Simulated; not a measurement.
# Hf6O8, r2SCAN: a self-consistent calculation at fixed positions

Program: an electronic-structure code (development build), plane waves with its own PAW datasets. The cell is a known structure type with other elements put in, then strained and with its atoms displaced. It was generated, and needn't be a real material.

## Input

Lengths are in Å, energies in eV and positions fractional. Keys for the starting density, mixing and convergence are left out.

```yaml
crystal:
  lattice:
    - [-3.295, 3.272722, 3.307002]
    - [3.268895, -3.298108, 3.306283]
    - [3.350348, 3.353456, -3.332388]
  atoms:
    - { symbol: Hf, position: [0.262603, 0.636031, 0.381028] }
    - { symbol: Hf, position: [0.353881, 0.25039, 0.600766] }
    - { symbol: Hf, position: [0.731283, 0.868844, 0.110494] }
    - { symbol: Hf, position: [0.147199, 0.765212, 0.897453] }
    - { symbol: Hf, position: [0.63126, 0.387139, 0.253962] }
    - { symbol: Hf, position: [0.883553, 0.142791, 0.756138] }
    - { symbol: O, position: [0.144146, 0.145015, 0.14375] }
    - { symbol: O, position: [0.894532, 0.516186, 0.01933] }
    - { symbol: O, position: [0.517339, 0.02883, 0.390618] }
    - { symbol: O, position: [0.016264, 0.865436, 0.506878] }
    - { symbol: O, position: [0.383122, 0.518463, 0.004575] }
    - { symbol: O, position: [0.621242, 0.619907, 0.628156] }
    - { symbol: O, position: [0.999124, 0.38301, 0.499835] }
    - { symbol: O, position: [0.499932, 0.015811, 0.902528] }
kpoints:
  mp_grid: { grid: [4, 4, 4], shift: [0.5, 0.0, 0.0] }
magnetization:
  spin_polarized: false
scf:
  occupations: { method: fermi_dirac }
  lower_state_search: "off"
hamiltonian:
  pseudopotentials: { kind: paw }
  xc: r2scan
total_charge: -2
basis:
  ecutwfc: 500
```

## Result

- Free energy: -98909.4303 eV per cell, -7064.9593 eV per atom (its zero depends on the PAW datasets)
- Energy extrapolated to zero smearing: -98909.3535 eV per cell
- Valence electrons: 206
- k-points at the start of the run: 32
- Spin: not polarised

Electrons near each atom are the smooth valence density's integral over a sphere (radii in Å: Hf 1.40, O 0.95). The spheres may overlap, only waves up to 11 Å⁻¹ are summed, and the values aren't ionic charges.

| Atom | Electrons |
|---|---|
| Hf 1 | 24.68 |
| Hf 2 | 24.72 |
| Hf 3 | 24.72 |
| Hf 4 | 24.71 |
| Hf 5 | 24.68 |
| Hf 6 | 24.58 |
| O 7 | 5.88 |
| O 8 | 5.90 |
| O 9 | 5.91 |
| O 10 | 5.85 |
| O 11 | 5.92 |
| O 12 | 5.90 |
| O 13 | 5.89 |
| O 14 | 5.96 |

Long-wave Fourier components of the smooth valence density, as its integral over the cell times exp(-iG·r), in electrons:

| h k l | d, Å | Re | Im |
|---|---|---|---|
| 0 0 1 | 4.722 | 0.70 | -3.96 |
| 0 1 -1 | 4.698 | 1.56 | 3.85 |
| 1 0 -1 | 4.696 | -0.47 | -1.19 |
| 1 0 0 | 4.663 | -3.23 | -4.94 |
| 0 1 0 | 4.660 | -1.48 | 0.66 |
| 1 -1 0 | 4.644 | -1.43 | 2.84 |
| 1 -1 1 | 3.313 | -9.14 | 2.53 |
| 1 -1 -1 | 3.309 | 0.57 | 1.94 |
| 1 1 -1 | 3.307 | -2.06 | -3.01 |
| 0 1 -2 | 2.729 | 26.2 | 38.2 |
| 1 0 -2 | 2.728 | -26.7 | -40.1 |
| 1 1 -2 | 2.723 | -27.3 | -33.0 |
| 1 0 1 | 2.708 | 23.1 | 41.4 |
| 0 1 1 | 2.707 | 27.4 | 42.8 |

This state isn't known to be the ground state.
